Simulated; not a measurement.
# Eu2Cl2O4H4, PBE: a self-consistent calculation at fixed positions

Program: an electronic-structure code (development build), plane waves with its own PAW datasets. The cell is strained, with displaced atoms. It was generated, and needn't be a real material.

## Input

Lengths are in Å, energies in eV and positions fractional. Keys for the starting density, mixing and convergence are left out.

```yaml
crystal:
  lattice:
    - [6.169846, 0.0253, -0.001958]
    - [0.015533, 3.805365, -0.005251]
    - [-2.534344, -0.019048, 6.258804]
  atoms:
    - { symbol: Eu, position: [0.308899, 0.252505, 0.132022] }
    - { symbol: Eu, position: [0.69314, 0.763437, 0.874764] }
    - { symbol: Cl, position: [0.24105, 0.749681, 0.442139] }
    - { symbol: Cl, position: [0.753553, 0.250221, 0.561427] }
    - { symbol: O, position: [0.097813, 0.757278, 0.919233] }
    - { symbol: O, position: [0.90412, 0.252007, 0.081355] }
    - { symbol: O, position: [0.567326, 0.749571, 0.160053] }
    - { symbol: O, position: [0.437713, 0.261541, 0.845015] }
    - { symbol: H, position: [0.06408, 0.751844, 0.762959] }
    - { symbol: H, position: [0.937171, 0.244945, 0.23544] }
    - { symbol: H, position: [0.679979, 0.748494, 0.312669] }
    - { symbol: H, position: [0.316402, 0.241691, 0.694803] }
kpoints:
  mp_grid: { grid: [3, 5, 3], shift: [0.5, 0.0, 0.5] }
magnetization:
  spin_polarized: false
scf:
  occupations: { method: fermi_dirac }
  lower_state_search: "off"
hamiltonian:
  pseudopotentials: { kind: paw }
  xc: pbe
basis:
  ecutwfc: 420
```

## Result

- Free energy: -22025.0634 eV per cell, -1835.4220 eV per atom (its zero depends on the PAW datasets)
- Energy extrapolated to zero smearing: -22024.3104 eV per cell
- Valence electrons: 76
- k-points at the start of the run: 23
- Spin: not polarised

Electrons near each atom are the smooth valence density's integral over a sphere (radii in Å: Eu 1.40, Cl 1.28, O 0.95, H 0.66). The spheres may overlap, only waves up to 11 Å⁻¹ are summed, and the values aren't ionic charges.

| Atom | Electrons |
|---|---|
| Eu 1 | 14.66 |
| Eu 2 | 14.68 |
| Cl 3 | 6.23 |
| Cl 4 | 6.24 |
| O 5 | 5.83 |
| O 6 | 5.85 |
| O 7 | 5.83 |
| O 8 | 5.82 |
| H 9 | 0.98 |
| H 10 | 1.01 |
| H 11 | 0.96 |
| H 12 | 0.94 |

Long-wave Fourier components of the smooth valence density, as its integral over the cell times exp(-iG·r), in electrons:

| h k l | d, Å | Re | Im |
|---|---|---|---|
| 0 0 1 | 6.258 | 24.4 | -0.40 |
| 1 0 0 | 5.718 | -9.76 | 0.17 |
| 1 0 -1 | 5.335 | 9.49 | 0.22 |
| 0 1 0 | 3.805 | 0.61 | -0.03 |
| 1 0 1 | 3.601 | -13.9 | 0.50 |
| 1 0 -2 | 3.320 | 13.9 | 0.57 |
| 0 1 -1 | 3.255 | 9.10 | -0.50 |
| 0 1 1 | 3.247 | -8.19 | 0.73 |
| 1 1 0 | 3.178 | -9.77 | 1.15 |
| 1 -1 0 | 3.158 | 10.2 | 0.63 |
| 0 0 2 | 3.129 | 3.97 | 0.04 |
| 1 1 -1 | 3.111 | -9.02 | -0.01 |
| 1 -1 -1 | 3.086 | 10.1 | 1.00 |
| 2 0 -1 | 3.073 | -4.59 | 0.08 |

This state isn't known to be the ground state.
